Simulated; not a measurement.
# HoBaRh2O5, r2SCAN: a self-consistent calculation at fixed positions

Program: an electronic-structure code (development build), plane waves with its own PAW datasets. The cell is a known structure type with other elements put in, at an estimated volume. It was generated, and needn't be a real material.

## Input

Lengths are in Å, energies in eV and positions fractional. Keys for the starting density, mixing and convergence are left out.

```yaml
crystal:
  lattice:
    - [3.9566, 0.0, 0.0]
    - [0.0, 3.942253, 0.0]
    - [0.0, 0.0, 7.60764]
  atoms:
    - { symbol: Ho, position: [0.0, 0.0, 0.5] }
    - { symbol: Ba, position: [0.0, 0.0, 0.0] }
    - { symbol: Rh, position: [0.5, 0.5, 0.26421] }
    - { symbol: Rh, position: [0.5, 0.5, 0.73579] }
    - { symbol: O, position: [0.5, 0.5, 0.0] }
    - { symbol: O, position: [0.5, 0.0, 0.3143] }
    - { symbol: O, position: [0.5, 0.0, 0.6857] }
    - { symbol: O, position: [0.0, 0.5, 0.3129] }
    - { symbol: O, position: [0.0, 0.5, 0.6871] }
kpoints:
  mp_grid: { grid: [5, 5, 3], shift: [0.5, 0.5, 0.0] }
magnetization:
  spin_polarized: false
scf:
  occupations: { method: fermi_dirac, width: 0.055 }
  lower_state_search: standard
hamiltonian:
  pseudopotentials: { kind: paw }
  xc: r2scan
basis:
  ecutwfc: 500
```

## Result

- Free energy: -32970.3548 eV per cell, -3663.3728 eV per atom (its zero depends on the PAW datasets)
- Energy extrapolated to zero smearing: -32970.2622 eV per cell
- Valence electrons: 95
- k-points at the start of the run: 18
- Spin: not polarised

Electrons near each atom are the smooth valence density's integral over a sphere (radii in Å: Ho 1.40, Ba 1.40, Rh 1.40, O 0.95). The spheres may overlap, only waves up to 11 Å⁻¹ are summed, and the values aren't ionic charges.

| Atom | Electrons |
|---|---|
| Ho 1 | 18.87 |
| Ba 2 | 7.37 |
| Rh 3 | 16.69 |
| Rh 4 | 16.69 |
| O 5 | 5.71 |
| O 6 | 5.73 |
| O 7 | 5.73 |
| O 8 | 5.73 |
| O 9 | 5.73 |

Long-wave Fourier components of the smooth valence density, as its integral over the cell times exp(-iG·r), in electrons:

| h k l | d, Å | Re | Im |
|---|---|---|---|
| 0 0 1 | 7.608 | -17.0 | 0.00 |
| 1 0 0 | 3.957 | -9.65 | 0.00 |
| 0 1 0 | 3.942 | -9.69 | 0.00 |
| 0 0 2 | 3.804 | -13.1 | 0.00 |
| 1 0 1 | 3.510 | -13.2 | 0.00 |
| 1 0 -1 | 3.510 | -13.2 | 0.00 |
| 0 1 1 | 3.500 | -13.4 | 0.00 |
| 0 1 -1 | 3.500 | -13.4 | 0.00 |
| 1 1 0 | 2.793 | 22.9 | 0.00 |
| 1 -1 0 | 2.793 | 22.9 | 0.00 |
| 1 0 2 | 2.742 | 30.5 | 0.00 |
| 1 0 -2 | 2.742 | 30.5 | 0.00 |
| 0 1 2 | 2.737 | 30.6 | 0.00 |
| 0 1 -2 | 2.737 | 30.6 | 0.00 |

This state isn't known to be the ground state.
